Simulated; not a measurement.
# NaNiCo2F11, r2SCAN: a self-consistent calculation at fixed positions

Program: an electronic-structure code (development build), plane waves with its own PAW datasets. The cell is a known structure type with other elements put in, at an estimated volume. It was generated, and needn't be a real material.

## Input

Lengths are in Å, energies in eV and positions fractional. Keys for the starting density, mixing and convergence are left out.

```yaml
crystal:
  lattice:
    - [4.48503833, 3.32779912, 0.0]
    - [4.48503833, -3.32779912, 0.0]
    - [3.37199583, 0.0, -6.84676866]
  atoms:
    - { symbol: Na, position: [0.0, 0.0, 0.0] }
    - { symbol: Ni, position: [0.0, 0.0, 0.5] }
    - { symbol: Co, position: [0.50168, 0.50168, 0.76714] }
    - { symbol: Co, position: [0.49832, 0.49832, 0.23286] }
    - { symbol: F, position: [0.5, 0.5, 0.5] }
    - { symbol: F, position: [0.331, 0.669, 0.0] }
    - { symbol: F, position: [0.669, 0.331, 0.0] }
    - { symbol: F, position: [0.2537, 0.2537, 0.3511] }
    - { symbol: F, position: [0.7463, 0.7463, 0.6489] }
    - { symbol: F, position: [0.2652, 0.2652, 0.8918] }
    - { symbol: F, position: [0.7348, 0.7348, 0.1082] }
    - { symbol: F, position: [0.222, 0.8012, 0.6926] }
    - { symbol: F, position: [0.1988, 0.778, 0.3074] }
    - { symbol: F, position: [0.778, 0.1988, 0.3074] }
    - { symbol: F, position: [0.8012, 0.222, 0.6926] }
kpoints:
  mp_grid: { grid: [4, 4, 3], shift: [0.5, 0.5, 0.5] }
magnetization:
  spin_polarized: false
scf:
  occupations: { method: fermi_dirac, width: 0.0121 }
  lower_state_search: "off"
hamiltonian:
  pseudopotentials: { kind: paw }
  xc: r2scan
basis:
  ecutwfc: 500
```

## Result

- Free energy: -26496.9676 eV per cell, -1766.4645 eV per atom (its zero depends on the PAW datasets)
- Energy extrapolated to zero smearing: -26496.9627 eV per cell
- Valence electrons: 138
- k-points at the start of the run: 16
- Spin: not polarised

Electrons near each atom are the smooth valence density's integral over a sphere (radii in Å: Na 1.40, Ni 1.38, Co 1.39, F 0.96). The spheres may overlap, only waves up to 11 Å⁻¹ are summed, and the values aren't ionic charges.

| Atom | Electrons |
|---|---|
| Na 1 | 8.45 |
| Ni 2 | 17.12 |
| Co 3 | 16.59 |
| Co 4 | 16.59 |
| F 5 | 6.64 |
| F 6 | 6.62 |
| F 7 | 6.62 |
| F 8 | 6.66 |
| F 9 | 6.66 |
| F 10 | 6.65 |
| F 11 | 6.65 |
| F 12 | 6.63 |
| F 13 | 6.63 |
| F 14 | 6.63 |
| F 15 | 6.63 |

Long-wave Fourier components of the smooth valence density, as its integral over the cell times exp(-iG·r), in electrons:

| h k l | d, Å | Re | Im |
|---|---|---|---|
| 0 0 1 | 6.847 | -5.27 | 0.00 |
| 0 1 0 | 5.129 | -13.8 | 0.00 |
| 1 0 0 | 5.129 | -13.8 | 0.00 |
| 0 1 1 | 4.805 | -15.8 | 0.00 |
| 1 0 1 | 4.805 | -15.8 | 0.00 |
| 1 1 1 | 4.427 | -6.45 | 0.00 |
| 1 1 0 | 4.024 | 67.3 | 0.00 |
| 0 1 -1 | 3.642 | -10.7 | 0.00 |
| 1 0 -1 | 3.642 | -10.7 | 0.00 |
| 1 1 2 | 3.472 | -7.91 | 0.00 |
| 0 0 2 | 3.423 | -5.29 | 0.00 |
| 1 -1 0 | 3.328 | 48.9 | 0.00 |
| 0 1 2 | 3.310 | 51.7 | 0.00 |
| 1 0 2 | 3.310 | 51.7 | 0.00 |

This state isn't known to be the ground state.
